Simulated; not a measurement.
# O, a composed functional: a self-consistent calculation at fixed positions

Program: an electronic-structure code (development build), plane waves with its own PAW datasets. The system is an isolated atom, molecule or cluster in a periodic box.

## Input

Lengths are in Å, energies in eV and positions fractional. Keys for the starting density, mixing and convergence are left out.

```yaml
crystal:
  lattice:
    - [10.369187, 0.0, 0.0]
    - [0.0, 8.506311, 0.0]
    - [0.0, 0.0, 9.452167]
  atoms:
    - { symbol: O, position: [0.255441, 0.913552, 0.927351] }
kpoints:
  mp_grid: { grid: [1, 1, 1], shift: [0.0, 0.0, 0.0] }
magnetization:
  spin_polarized: false
scf:
  occupations: { method: fermi_dirac }
  lower_state_search: "off"
hamiltonian:
  pseudopotentials: { kind: paw }
  xc: { exchange: { b88: 0.32, rpw86: 0.68 }, correlation: vwn5 }
basis:
  ecutwfc: 420
```

## Result

- Free energy: -573.0519 eV per cell, -573.0519 eV per atom (its zero depends on the PAW datasets)
- Energy extrapolated to zero smearing: -572.8609 eV per cell
- Valence electrons: 6
- k-points at the start of the run: 1
- Spin: not polarised

Electrons near each atom are the smooth valence density's integral over a sphere (radii in Å: O 0.95). The spheres may overlap, only waves up to 11 Å⁻¹ are summed, and the values aren't ionic charges.

| Atom | Electrons |
|---|---|
| O 1 | 5.00 |

Long-wave Fourier components of the smooth valence density, as its integral over the cell times exp(-iG·r), in electrons:

| h k l | d, Å | Re | Im |
|---|---|---|---|
| 1 0 0 | 10.369 | -0.20 | -5.80 |
| 0 0 1 | 9.452 | 5.18 | 2.54 |
| 0 1 0 | 8.506 | 4.89 | 2.95 |
| 1 0 1 | 6.985 | 2.29 | -5.09 |
| 1 0 -1 | 6.985 | -2.63 | -4.93 |
| 1 1 0 | 6.577 | 2.70 | -4.83 |
| 1 -1 0 | 6.577 | -3.02 | -4.64 |
| 0 1 1 | 6.323 | 2.97 | 4.62 |
| 0 1 -1 | 6.323 | 5.48 | 0.48 |
| 1 1 1 | 5.398 | 4.38 | -3.03 |
| 1 1 -1 | 5.398 | 0.28 | -5.32 |
| 1 -1 1 | 5.398 | -0.64 | -5.29 |
| 1 -1 -1 | 5.398 | -4.58 | -2.73 |
| 2 0 0 | 5.185 | -5.26 | 0.36 |

This state isn't known to be the ground state.
